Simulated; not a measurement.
# In2O6B2, r2SCAN: a self-consistent calculation at fixed positions

Program: an electronic-structure code (development build), plane waves with its own PAW datasets. The cell is strained, with displaced atoms. It was generated, and needn't be a real material.

## Input

Lengths are in Å, energies in eV and positions fractional. Keys for the starting density, mixing and convergence are left out.

```yaml
crystal:
  lattice:
    - [2.425124, 4.291725, 0.006765]
    - [-2.545772, 4.361382, 0.027726]
    - [-2.527926, 1.498262, 5.286091]
  atoms:
    - { symbol: In, position: [0.022012, 0.960677, 0.014444] }
    - { symbol: In, position: [0.486676, 0.000372, 0.48932] }
    - { symbol: O, position: [0.988087, 0.774424, 0.753095] }
    - { symbol: O, position: [0.236369, 0.211204, 0.716138] }
    - { symbol: O, position: [0.554461, 0.524715, 0.736903] }
    - { symbol: O, position: [0.022592, 0.206193, 0.273824] }
    - { symbol: O, position: [0.77497, 0.772824, 0.253717] }
    - { symbol: O, position: [0.460201, 0.447247, 0.280398] }
    - { symbol: B, position: [0.247489, 0.504134, 0.744638] }
    - { symbol: B, position: [0.76889, 0.515544, 0.250613] }
kpoints:
  mp_grid: { grid: [5, 5, 4], shift: [0.0, 0.0, 0.0] }
magnetization:
  spin_polarized: false
scf:
  occupations: { method: fermi_dirac, width: 0.0274 }
  lower_state_search: "off"
hamiltonian:
  pseudopotentials: { kind: paw }
  xc: r2scan
basis:
  ecutwfc: 500
```

## Result

- Free energy: -14952.3169 eV per cell, -1495.2317 eV per atom (its zero depends on the PAW datasets)
- Energy extrapolated to zero smearing: -14952.3169 eV per cell
- Valence electrons: 68
- k-points at the start of the run: 51
- Spin: not polarised

Electrons near each atom are the smooth valence density's integral over a sphere (radii in Å: In 1.40, O 0.95, B 1.15). The spheres may overlap, only waves up to 11 Å⁻¹ are summed, and the values aren't ionic charges.

| Atom | Electrons |
|---|---|
| In 1 | 11.31 |
| In 2 | 11.70 |
| O 3 | 5.90 |
| O 4 | 5.74 |
| O 5 | 5.76 |
| O 6 | 5.90 |
| O 7 | 5.95 |
| O 8 | 5.75 |
| B 9 | 4.14 |
| B 10 | 4.67 |

Long-wave Fourier components of the smooth valence density, as the integral over the cell of the density times exp(-iG·r), in electrons:

| h k l | d, Å | Re | Im |
|---|---|---|---|
| 0 0 1 | 5.270 | -3.69 | -1.55 |
| 0 1 1 | 4.217 | -1.61 | 2.55 |
| 1 1 0 | 4.164 | -0.20 | 0.53 |
| 1 0 0 | 4.108 | 1.82 | -2.02 |
| 1 1 1 | 3.807 | 12.7 | 2.75 |
| 0 1 0 | 3.801 | 8.52 | 1.63 |
| 1 0 -1 | 3.754 | 9.20 | 1.31 |
| 0 1 2 | 2.945 | 21.3 | 0.39 |
| 1 1 -1 | 2.906 | 17.9 | 1.84 |
| 1 0 1 | 2.892 | 22.0 | 0.17 |
| 0 0 2 | 2.635 | -12.5 | 0.37 |
| 1 1 2 | 2.562 | -0.38 | -0.05 |
| 0 1 -1 | 2.546 | 2.23 | 4.51 |
| 1 0 -2 | 2.542 | -0.48 | -0.29 |

This state isn't known to be the ground state.
